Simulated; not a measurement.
# ReS5K2, r2SCAN +U: a self-consistent calculation at fixed positions

Program: an electronic-structure code (development build), plane waves with its own PAW datasets. The cell is a crystal's, with a point defect. It was generated, and needn't be a real material.

## Input

Lengths are in Å, energies in eV and positions fractional. Keys for the starting density, mixing and convergence are left out.

```yaml
crystal:
  lattice:
    - [-0.010517, 4.910039, 4.937466]
    - [4.868992, -0.013541, 4.94049]
    - [4.875426, 4.919496, -0.019974]
  atoms:
    - { symbol: Re, position: [0.005262, 0.963692, 0.022814], spin: 0.6 }
    - { symbol: S, position: [0.762387, 0.283939, 0.240132] }
    - { symbol: S, position: [0.269279, 0.747595, 0.220023] }
    - { symbol: S, position: [0.211042, 0.754244, 0.760917] }
    - { symbol: S, position: [0.220264, 0.220834, 0.74488] }
    - { symbol: S, position: [0.729118, 0.763372, 0.280097] }
    - { symbol: K, position: [0.256597, 0.219849, 0.251541] }
    - { symbol: K, position: [0.78403, 0.74081, 0.769884] }
kpoints:
  mp_grid: { grid: [3, 3, 3], shift: [0.0, 0.0, 0.0] }
magnetization:
  spin_polarized: true
  magnetic_field: -332.77
scf:
  occupations: { method: tetrahedron }
hamiltonian:
  pseudopotentials: { kind: paw }
  xc: r2scan
  hubbard:
    projectors: all-electron-ortho-atomic
    sites: [{ species: Re, l: d, u_eff: 3.84 }]
basis:
  ecutwfc: 500
```

## Result

- Free energy: -18493.3847 eV per cell, -2311.6731 eV per atom (its zero depends on the PAW datasets)
- Valence electrons: 63
- k-points at the start of the run: 14
- Spin: collinear
- Total spin moment of the cell: about -1.0 μB

Electrons near each atom are the smooth valence density's integral over a sphere (radii in Å: Re 1.40, S 1.32, K 1.40). The spheres may overlap, only waves up to 11 Å⁻¹ are summed, and the values aren't ionic charges. The spin moments are the program's own, from other spheres that don't overlap.

| Atom | Electrons | Spin moment, μB |
|---|---|---|
| Re 1 | 13.56 | 1.42 |
| S 2 | 5.03 | -0.65 |
| S 3 | 5.20 | -0.37 |
| S 4 | 5.24 | -0.33 |
| S 5 | 5.18 | -0.45 |
| S 6 | 5.17 | -0.42 |
| K 7 | 7.81 | 0.00 |
| K 8 | 7.83 | 0.00 |

Eigenvalues of the Hubbard occupation matrices (spin up; spin down):

- Re 1 5d: 0.61 0.64 0.82 0.84 0.88; 0.21 0.22 0.25 0.46 0.51

Long-wave Fourier components of the smooth valence density, as its integral over the cell times exp(-iG·r), in electrons:

| h k l | d, Å | Re | Im |
|---|---|---|---|
| 0 0 1 | 5.690 | 13.4 | -6.49 |
| 0 1 0 | 5.680 | 13.2 | 7.91 |
| 1 0 0 | 5.676 | 14.8 | -5.20 |
| 1 1 1 | 5.659 | 10.4 | -3.57 |
| 1 1 0 | 4.949 | 2.11 | -0.33 |
| 1 0 1 | 4.921 | 11.3 | 1.71 |
| 0 1 1 | 4.877 | 1.90 | 1.96 |
| 0 1 -1 | 3.498 | 16.6 | 4.71 |
| 2 1 1 | 3.482 | 16.9 | -3.43 |
| 1 0 -1 | 3.480 | 10.9 | -2.77 |
| 1 2 1 | 3.468 | 10.8 | 3.38 |
| 1 -1 0 | 3.466 | 16.8 | -5.51 |
| 1 1 2 | 3.463 | 16.5 | -2.74 |
| 1 1 -1 | 2.985 | 10.5 | 4.91 |

This state isn't known to be the ground state.
